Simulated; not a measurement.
# Si2Ni2Nb, PBE: a self-consistent calculation at fixed positions

Program: an electronic-structure code (development build), plane waves with its own PAW datasets. The cell is a known structure type with other elements put in, then strained and with its atoms displaced. It was generated, and needn't be a real material.

## Input

Lengths are in Å, energies in eV and positions fractional. Keys for the starting density, mixing and convergence are left out.

```yaml
crystal:
  lattice:
    - [0.026119, 3.857841, 0.03002]
    - [3.871023, 0.026119, -0.014786]
    - [1.965632, 1.907341, -4.542253]
  atoms:
    - { symbol: Si, position: [0.341243, 0.417517, 0.288639] }
    - { symbol: Si, position: [0.621746, 0.592948, 0.753968] }
    - { symbol: Ni, position: [0.735984, 0.229041, 0.488348] }
    - { symbol: Ni, position: [0.27927, 0.853764, 0.462726] }
    - { symbol: Nb, position: [0.052301, 0.985312, 0.988166] }
kpoints:
  mp_grid: { grid: [5, 5, 4], shift: [0.5, 0.5, 0.0] }
magnetization:
  spin_polarized: false
scf:
  occupations: { method: fermi_dirac }
  lower_state_search: "off"
hamiltonian:
  pseudopotentials: { kind: paw }
  xc: pbe
basis:
  ecutwfc: 420
```

## Result

- Free energy: -17505.0150 eV per cell, -3501.0030 eV per atom (its zero depends on the PAW datasets)
- Energy extrapolated to zero smearing: -17504.9713 eV per cell
- Valence electrons: 57
- k-points at the start of the run: 51
- Spin: not polarised

Electrons near each atom are the smooth valence density's integral over a sphere (radii in Å: Si 1.40, Ni 1.38, Nb 1.40). The spheres may overlap, only waves up to 11 Å⁻¹ are summed, and the values aren't ionic charges.

| Atom | Electrons |
|---|---|
| Si 1 | 4.47 |
| Si 2 | 3.72 |
| Ni 3 | 18.41 |
| Ni 4 | 18.44 |
| Nb 5 | 11.10 |

Long-wave Fourier components of the smooth valence density, as its integral over the cell times exp(-iG·r), in electrons:

| h k l | d, Å | Re | Im |
|---|---|---|---|
| 0 0 1 | 4.549 | -22.2 | -4.09 |
| 0 1 1 | 3.572 | -2.47 | 2.57 |
| 1 0 0 | 3.571 | 1.50 | -2.70 |
| 0 1 0 | 3.552 | 16.0 | -2.06 |
| 1 0 1 | 3.532 | 7.04 | -1.82 |
| 1 1 1 | 2.751 | -15.7 | 2.57 |
| 1 -1 0 | 2.714 | -17.7 | -7.56 |
| 1 0 -1 | 2.402 | 10.4 | -2.83 |
| 0 1 2 | 2.396 | 11.1 | 1.21 |
| 0 1 -1 | 2.378 | -4.52 | 4.53 |
| 1 0 2 | 2.366 | 6.03 | -0.82 |
| 1 1 0 | 2.360 | 24.3 | -7.34 |
| 1 1 2 | 2.348 | 26.6 | -0.43 |
| 1 -1 -1 | 2.348 | 27.1 | -1.01 |

This state isn't known to be the ground state.
